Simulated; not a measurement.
# S2Mo, a composed functional: a self-consistent calculation at fixed positions

Program: an electronic-structure code (development build), plane waves with its own PAW datasets. The cell is a known structure type with other elements put in, then strained and with its atoms displaced. It was generated, and needn't be a real material.

## Input

Lengths are in Å, energies in eV and positions fractional. Keys for the starting density, mixing and convergence are left out.

```yaml
crystal:
  lattice:
    - [3.041668, -0.001273, 0.022596]
    - [-1.521937, 2.757964, -0.007169]
    - [-1.476833, 0.929107, 6.11496]
  atoms:
    - { symbol: S, position: [0.776262, 0.277909, 0.253528] }
    - { symbol: Mo, position: [0.32234, 0.654168, 0.999525] }
    - { symbol: S, position: [0.599298, 0.456294, 0.751614] }
kpoints:
  mp_grid: { grid: [4, 4, 2], shift: [0, 0, 0] }
magnetization:
  spin_polarized: false
scf:
  occupations: { method: fermi_dirac, width: 0.0127 }
hamiltonian:
  pseudopotentials: { kind: paw }
  xc:
    exchange: pbe
    correlation: pbe
    exx: { coeff: 0.414, omega: 0.178 }
basis:
  ecutwfc: 420
```

## Result

The hybrid ran on the mesh above. Its free energy and density were then corrected to a 7×7×3 mesh, by adding the change that a PBE run showed between the two meshes.

- Free energy: -6767.5749 eV per cell, -2255.8583 eV per atom (its zero depends on the PAW datasets)
- Valence electrons: 26
- k-points at the start of the run: 20
- Spin: not polarised

Electrons near each atom are the smooth valence density's integral over a sphere (radii in Å: S 1.32, Mo 1.40). The spheres may overlap, only waves up to 11 Å⁻¹ are summed, and the values aren't ionic charges.

| Atom | Electrons |
|---|---|
| S 1 | 5.58 |
| Mo 2 | 13.13 |
| S 3 | 5.63 |

Long-wave Fourier components of the smooth valence density, as its integral over the cell times exp(-iG·r), in electrons:

| h k l | d, Å | Re | Im |
|---|---|---|---|
| 0 0 1 | 6.124 | 11.8 | 0.04 |
| 0 0 2 | 3.062 | 2.49 | 0.22 |
| 0 1 0 | 2.726 | -6.41 | 2.94 |
| 0 1 1 | 2.643 | -5.26 | 3.87 |
| 1 0 0 | 2.640 | -4.23 | -2.72 |
| 1 -1 -1 | 2.632 | -4.74 | 2.43 |
| 1 -1 0 | 2.567 | -3.84 | 4.02 |
| 1 0 -1 | 2.547 | -3.54 | -3.84 |
| 0 1 -1 | 2.361 | -2.14 | 5.86 |
| 1 0 1 | 2.318 | -1.79 | -6.34 |
| 1 -1 -2 | 2.293 | -2.09 | 5.81 |
| 0 1 2 | 2.209 | -1.48 | 5.63 |
| 1 -1 1 | 2.169 | -1.49 | 6.09 |
| 1 0 -2 | 2.141 | -1.34 | -5.95 |

This state isn't known to be the ground state.
